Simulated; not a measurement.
# WI2C2, a composed functional: a self-consistent calculation at fixed positions

Program: an electronic-structure code (development build), plane waves with its own PAW datasets. The cell is a known structure type with other elements put in, at an estimated volume. It was generated, and needn't be a real material.

## Input

Lengths are in Å, energies in eV and positions fractional. Keys for the starting density, mixing and convergence are left out.

```yaml
crystal:
  lattice:
    - [0.0, 3.936822, 0.0]
    - [3.779042, 0.0, 0.0]
    - [1.889521, 1.968411, -8.382117]
  atoms:
    - { symbol: W, position: [0.0, 0.0, 0.0] }
    - { symbol: I, position: [0.16072, 0.16072, 0.67856] }
    - { symbol: I, position: [0.83928, 0.83928, 0.32144] }
    - { symbol: C, position: [0.5, 0.0, 0.0] }
    - { symbol: C, position: [0.0, 0.5, 0.0] }
kpoints:
  mp_grid: { grid: [3, 3, 1], shift: [0, 0, 0] }
magnetization:
  spin_polarized: false
scf:
  occupations: { method: fermi_dirac, width: 0.0782 }
hamiltonian:
  pseudopotentials: { kind: paw }
  xc:
    exchange: pbe
    correlation: pbe
    exx: [{ coeff: 0.381, omega: 1.116 }, { coeff: 0.06 }]
basis:
  ecutwfc: 420
```

## Result

The hybrid ran on the mesh above. Its free energy and density were then corrected to a 5×5×2 mesh, by adding the change that a PBE run showed between the two meshes.

- Free energy: -25918.0166 eV per cell, -5183.6033 eV per atom (its zero depends on the PAW datasets)
- Valence electrons: 56
- k-points at the start of the run: 5
- Spin: not polarised

Electrons near each atom are the smooth valence density's integral over a sphere (radii in Å: W 1.40, I 1.40, C 1.06). The spheres may overlap, only waves up to 11 Å⁻¹ are summed, and the values aren't ionic charges.

| Atom | Electrons |
|---|---|
| W 1 | 13.50 |
| I 2 | 15.03 |
| I 3 | 15.03 |
| C 4 | 3.65 |
| C 5 | 3.85 |

Long-wave Fourier components of the smooth valence density, as its integral over the cell times exp(-iG·r), in electrons:

| h k l | d, Å | Re | Im |
|---|---|---|---|
| 0 0 1 | 8.382 | 6.48 | 0.00 |
| 0 0 2 | 4.191 | -0.17 | 0.00 |
| 1 0 0 | 3.833 | 22.0 | 0.00 |
| 1 0 1 | 3.833 | 22.0 | 0.00 |
| 0 1 0 | 3.687 | 21.3 | 0.00 |
| 0 1 1 | 3.687 | 21.3 | 0.00 |
| 1 0 2 | 3.218 | -13.3 | 0.00 |
| 1 0 -1 | 3.218 | -13.3 | 0.00 |
| 0 1 2 | 3.130 | -13.1 | 0.00 |
| 0 1 -1 | 3.130 | -13.1 | 0.00 |
| 0 0 3 | 2.794 | 29.4 | 0.00 |
| 1 1 1 | 2.726 | 20.8 | 0.00 |
| 1 -1 0 | 2.726 | 20.8 | 0.00 |
| 1 1 0 | 2.593 | -5.26 | 0.00 |

This state isn't known to be the ground state.
